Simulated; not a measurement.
# Cu2O6Cr2F2, a composed functional: a self-consistent calculation at fixed positions

Program: an electronic-structure code (development build), plane waves with its own PAW datasets. The cell is a known structure type with other elements put in, at an estimated volume. It was generated, and needn't be a real material.

## Input

Lengths are in Å, energies in eV and positions fractional. Keys for the starting density, mixing and convergence are left out.

```yaml
crystal:
  lattice:
    - [3.53430821, 5.32588591, 0.0]
    - [-3.56671807, 5.32588591, 0.0]
    - [0.30698198, 0.40623074, 3.62546046]
  atoms:
    - { symbol: Cu, position: [0.6478, 0.8063, 0.2875] }
    - { symbol: Cu, position: [0.3522, 0.1937, 0.7125] }
    - { symbol: O, position: [0.3049, 0.4942, 0.7178] }
    - { symbol: O, position: [0.6951, 0.5058, 0.2822] }
    - { symbol: O, position: [0.396, 0.8862, 0.6806] }
    - { symbol: O, position: [0.604, 0.1138, 0.3194] }
    - { symbol: Cr, position: [0.1629, 0.7815, 0.7345] }
    - { symbol: Cr, position: [0.8371, 0.2185, 0.2655] }
    - { symbol: O, position: [0.079, 0.8547, 0.2483] }
    - { symbol: O, position: [0.921, 0.1453, 0.7517] }
    - { symbol: F, position: [0.848, 0.7577, 0.8282] }
    - { symbol: F, position: [0.152, 0.2423, 0.1718] }
kpoints:
  mp_grid: { grid: [3, 3, 5], shift: [0.0, 0.0, 0.0] }
magnetization:
  spin_polarized: false
scf:
  occupations: { method: fermi_dirac }
  lower_state_search: "off"
hamiltonian:
  pseudopotentials: { kind: paw }
  xc:
    exchange: { pbe: { weight: 1.0, kappa: 0.768, mu: 0.1128 } }
    correlation: { pbe: { weight: 1.0, beta: 0.0864 } }
basis:
  ecutwfc: 420
```

## Result

- Free energy: -24759.9908 eV per cell, -2063.3326 eV per atom (its zero depends on the PAW datasets)
- Energy extrapolated to zero smearing: -24759.8801 eV per cell
- Valence electrons: 116
- k-points at the start of the run: 23
- Spin: not polarised

Electrons near each atom are the smooth valence density's integral over a sphere (radii in Å: Cu 1.40, O 0.95, Cr 1.40, F 0.96). The spheres may overlap, only waves up to 11 Å⁻¹ are summed, and the values aren't ionic charges.

| Atom | Electrons |
|---|---|
| Cu 1 | 19.26 |
| Cu 2 | 19.26 |
| O 3 | 5.60 |
| O 4 | 5.60 |
| O 5 | 5.63 |
| O 6 | 5.63 |
| Cr 7 | 14.67 |
| Cr 8 | 14.67 |
| O 9 | 5.60 |
| O 10 | 5.60 |
| F 11 | 6.68 |
| F 12 | 6.68 |

Long-wave Fourier components of the smooth valence density, as its integral over the cell times exp(-iG·r), in electrons:

| h k l | d, Å | Re | Im |
|---|---|---|---|
| 0 1 0 | 5.917 | 21.6 | 0.00 |
| 1 0 0 | 5.849 | -3.36 | 0.00 |
| 1 1 0 | 5.293 | -9.62 | 0.00 |
| 0 0 1 | 3.626 | -9.61 | 0.00 |
| 1 -1 0 | 3.538 | 7.21 | 0.00 |
| 1 0 1 | 3.281 | 50.8 | 0.00 |
| 1 2 0 | 3.174 | -7.89 | 0.00 |
| 1 1 1 | 3.160 | -16.2 | 0.00 |
| 2 1 0 | 3.142 | 39.7 | 0.00 |
| 0 1 -1 | 3.103 | -4.26 | 0.00 |
| 0 1 1 | 3.079 | -2.68 | 0.00 |
| 0 2 0 | 2.958 | -41.5 | 0.00 |
| 2 0 0 | 2.924 | -19.6 | 0.00 |
| 1 0 -1 | 2.915 | -28.7 | 0.00 |

This state isn't known to be the ground state.
